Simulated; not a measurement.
# Sc, r2SCAN: a self-consistent calculation at fixed positions

Program: an electronic-structure code (development build), plane waves with its own PAW datasets. The cell is a known structure type with other elements put in, at an estimated volume. It was generated, and needn't be a real material.

## Input

Lengths are in Å, energies in eV and positions fractional. Keys for the starting density, mixing and convergence are left out.

```yaml
crystal:
  lattice:
    - [0.0, 2.123348, 2.123348]
    - [2.123348, 0.0, 2.123348]
    - [2.123348, 2.123348, 0.0]
  atoms:
    - { symbol: Sc, position: [0.0, 0.0, 0.0] }
kpoints:
  mp_grid: { grid: [7, 7, 7], shift: [0.0, 0.0, 0.0] }
magnetization:
  spin_polarized: false
scf:
  occupations: { method: gaussian, width: 0.086 }
  lower_state_search: "off"
hamiltonian:
  pseudopotentials: { kind: paw }
  xc: r2scan
basis:
  ecutwfc: 500
```

## Result

- Free energy: -2140.1956 eV per cell, -2140.1956 eV per atom (its zero depends on the PAW datasets)
- Energy extrapolated to zero smearing: -2140.1942 eV per cell
- Valence electrons: 11
- k-points at the start of the run: 20
- Spin: not polarised

Electrons near each atom are the smooth valence density's integral over a sphere (radii in Å: Sc 1.40). The spheres may overlap, only waves up to 11 Å⁻¹ are summed, and the values aren't ionic charges.

| Atom | Electrons |
|---|---|
| Sc 1 | 9.81 |

Long-wave Fourier components of the smooth valence density, as its integral over the cell times exp(-iG·r), in electrons:

| h k l | d, Å | Re | Im |
|---|---|---|---|
| 0 0 1 | 2.452 | 5.19 | 0.00 |
| 0 1 0 | 2.452 | 5.19 | 0.00 |
| 1 0 0 | 2.452 | 5.19 | 0.00 |
| 1 1 1 | 2.452 | 5.19 | 0.00 |
| 0 1 1 | 2.123 | 4.45 | 0.00 |
| 1 0 1 | 2.123 | 4.45 | 0.00 |
| 1 1 0 | 2.123 | 4.45 | 0.00 |
| 0 1 -1 | 1.501 | 2.43 | 0.00 |
| 1 0 -1 | 1.501 | 2.43 | 0.00 |
| 1 1 2 | 1.501 | 2.43 | 0.00 |
| 1 2 1 | 1.501 | 2.43 | 0.00 |
| 1 -1 0 | 1.501 | 2.43 | 0.00 |
| 2 1 1 | 1.501 | 2.43 | 0.00 |
| 0 1 2 | 1.280 | 1.47 | 0.00 |

This state isn't known to be the ground state.
